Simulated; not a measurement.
# V2Si2Na2, a composed functional: a self-consistent calculation at fixed positions

Program: an electronic-structure code (development build), plane waves with its own PAW datasets. The cell is a known structure type with other elements put in, at an estimated volume. It was generated, and needn't be a real material.

## Input

Lengths are in Å, energies in eV and positions fractional. Keys for the starting density, mixing and convergence are left out.

```yaml
crystal:
  lattice:
    - [4.146743, 0.0, 0.0]
    - [0.0, 4.146743, 0.0]
    - [0.0, 0.0, 7.399956]
  atoms:
    - { symbol: V, position: [0.75, 0.25, 0.0], spin: 2.0 }
    - { symbol: V, position: [0.25, 0.75, 0.0], spin: -2.0 }
    - { symbol: Si, position: [0.25, 0.25, 0.223] }
    - { symbol: Si, position: [0.75, 0.75, 0.777] }
    - { symbol: Na, position: [0.25, 0.25, 0.622] }
    - { symbol: Na, position: [0.75, 0.75, 0.378] }
kpoints:
  mp_grid: { grid: [4, 4, 3], shift: [0, 0, 0] }
magnetization:
  spin_polarized: true
scf:
  occupations: { method: fermi_dirac }
hamiltonian:
  pseudopotentials: { kind: paw }
  xc:
    exchange: pbe
    correlation: pbe
    exx: { coeff: 0.46, omega: 0.111 }
basis:
  ecutwfc: 420
```

## Result

- Free energy: -10067.9537 eV per cell, -1677.9923 eV per atom (its zero depends on the PAW datasets)
- Energy extrapolated to zero smearing: -10067.9528 eV per cell
- Valence electrons: 52
- k-points at the start of the run: 12
- Spin: collinear
- Total spin moment of the cell: about -4.0 μB

Electrons near each atom are the smooth valence density's integral over a sphere (radii in Å: V 1.40, Si 1.40, Na 1.40). The spheres may overlap, only waves up to 11 Å⁻¹ are summed, and the values aren't ionic charges. The spin moments are the program's own, from other spheres that don't overlap.

| Atom | Electrons | Spin moment, μB |
|---|---|---|
| V 1 | 11.89 | -2.22 |
| V 2 | 11.89 | -2.22 |
| Si 3 | 3.31 | 0.30 |
| Si 4 | 3.31 | 0.30 |
| Na 5 | 8.29 | 0.01 |
| Na 6 | 8.29 | 0.01 |

Long-wave Fourier components of the smooth valence density, as its integral over the cell times exp(-iG·r), in electrons:

| h k l | d, Å | Re | Im |
|---|---|---|---|
| 0 0 1 | 7.400 | 12.8 | 0.00 |
| 0 0 2 | 3.700 | 15.9 | 0.00 |
| 0 1 1 | 3.618 | 6.55 | 0.00 |
| 0 1 -1 | 3.618 | -6.37 | 0.00 |
| 1 0 1 | 3.618 | 6.55 | 0.00 |
| 1 0 -1 | 3.618 | -6.37 | 0.00 |
| 1 1 0 | 2.932 | 1.04 | 0.00 |
| 1 -1 0 | 2.932 | -1.00 | 0.00 |
| 0 1 2 | 2.761 | -13.5 | 0.00 |
| 0 1 -2 | 2.761 | 13.5 | 0.00 |
| 1 0 2 | 2.761 | -13.5 | 0.00 |
| 1 0 -2 | 2.761 | 13.5 | 0.00 |
| 1 1 1 | 2.726 | 24.4 | 0.00 |
| 1 1 -1 | 2.726 | 24.3 | 0.00 |

This state isn't known to be the ground state.
